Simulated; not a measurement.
# K2PtBr6, a composed functional: a self-consistent calculation at fixed positions

Program: an electronic-structure code (development build), plane waves with its own PAW datasets. The cell is a known structure type with other elements put in, then strained and with its atoms displaced. It was generated, and needn't be a real material.

## Input

Lengths are in Å, energies in eV and positions fractional. Keys for the starting density, mixing and convergence are left out.

```yaml
crystal:
  lattice:
    - [0.021187, 5.456833, 5.464346]
    - [5.439082, 0.038446, 5.447088]
    - [5.39859, 5.399082, 0.078939]
  atoms:
    - { symbol: K, position: [0.246214, 0.250294, 0.230259] }
    - { symbol: K, position: [0.733417, 0.766877, 0.734724] }
    - { symbol: Pt, position: [0.013488, 0.98697, 0.994996] }
    - { symbol: Br, position: [0.754052, 0.239581, 0.247773] }
    - { symbol: Br, position: [0.288473, 0.749969, 0.241942] }
    - { symbol: Br, position: [0.260994, 0.760015, 0.744163] }
    - { symbol: Br, position: [0.736987, 0.273673, 0.761567] }
    - { symbol: Br, position: [0.247671, 0.244813, 0.752827] }
    - { symbol: Br, position: [0.762031, 0.769087, 0.254528] }
kpoints:
  mp_grid: { grid: [2, 2, 2], shift: [0, 0, 0] }
magnetization:
  spin_polarized: false
scf:
  occupations: { method: fermi_dirac }
hamiltonian:
  pseudopotentials: { kind: paw }
  xc:
    exchange: pbe
    correlation: pbe
    exx: { coeff: 0.497, omega: 0.204 }
basis:
  ecutwfc: 420
```

## Result

The hybrid ran on the mesh above. Its free energy and density were then corrected to a 3×3×3 mesh, by adding the change that a PBE run showed between the two meshes.

- Free energy: -32336.1123 eV per cell, -3592.9014 eV per atom (its zero depends on the PAW datasets)
- Valence electrons: 78
- k-points at the start of the run: 8
- Spin: not polarised

Electrons near each atom are the smooth valence density's integral over a sphere (radii in Å: K 1.40, Pt 1.40, Br 1.40). The spheres may overlap, only waves up to 11 Å⁻¹ are summed, and the values aren't ionic charges.

| Atom | Electrons |
|---|---|
| K 1 | 7.77 |
| K 2 | 7.77 |
| Pt 3 | 16.52 |
| Br 4 | 6.00 |
| Br 5 | 5.97 |
| Br 6 | 6.04 |
| Br 7 | 5.97 |
| Br 8 | 6.02 |
| Br 9 | 6.06 |

Long-wave Fourier components of the smooth valence density, as its integral over the cell times exp(-iG·r), in electrons:

| h k l | d, Å | Re | Im |
|---|---|---|---|
| 1 1 1 | 6.301 | 17.4 | 0.20 |
| 1 0 0 | 6.269 | 13.5 | -1.23 |
| 0 1 0 | 6.242 | 17.2 | 1.21 |
| 0 0 1 | 6.180 | 16.4 | 0.48 |
| 1 1 0 | 5.415 | 11.3 | -1.53 |
| 1 0 1 | 5.408 | 11.7 | -3.11 |
| 0 1 1 | 5.408 | 11.2 | -1.00 |
| 2 1 1 | 3.861 | 16.8 | 4.00 |
| 1 2 1 | 3.849 | 16.5 | 1.62 |
| 1 -1 0 | 3.831 | 16.4 | -0.19 |
| 1 1 2 | 3.817 | 16.2 | 3.99 |
| 1 0 -1 | 3.805 | 16.1 | -1.93 |
| 0 1 -1 | 3.793 | 16.3 | -0.81 |
| 2 2 1 | 3.290 | 10.7 | 0.80 |

This state isn't known to be the ground state.
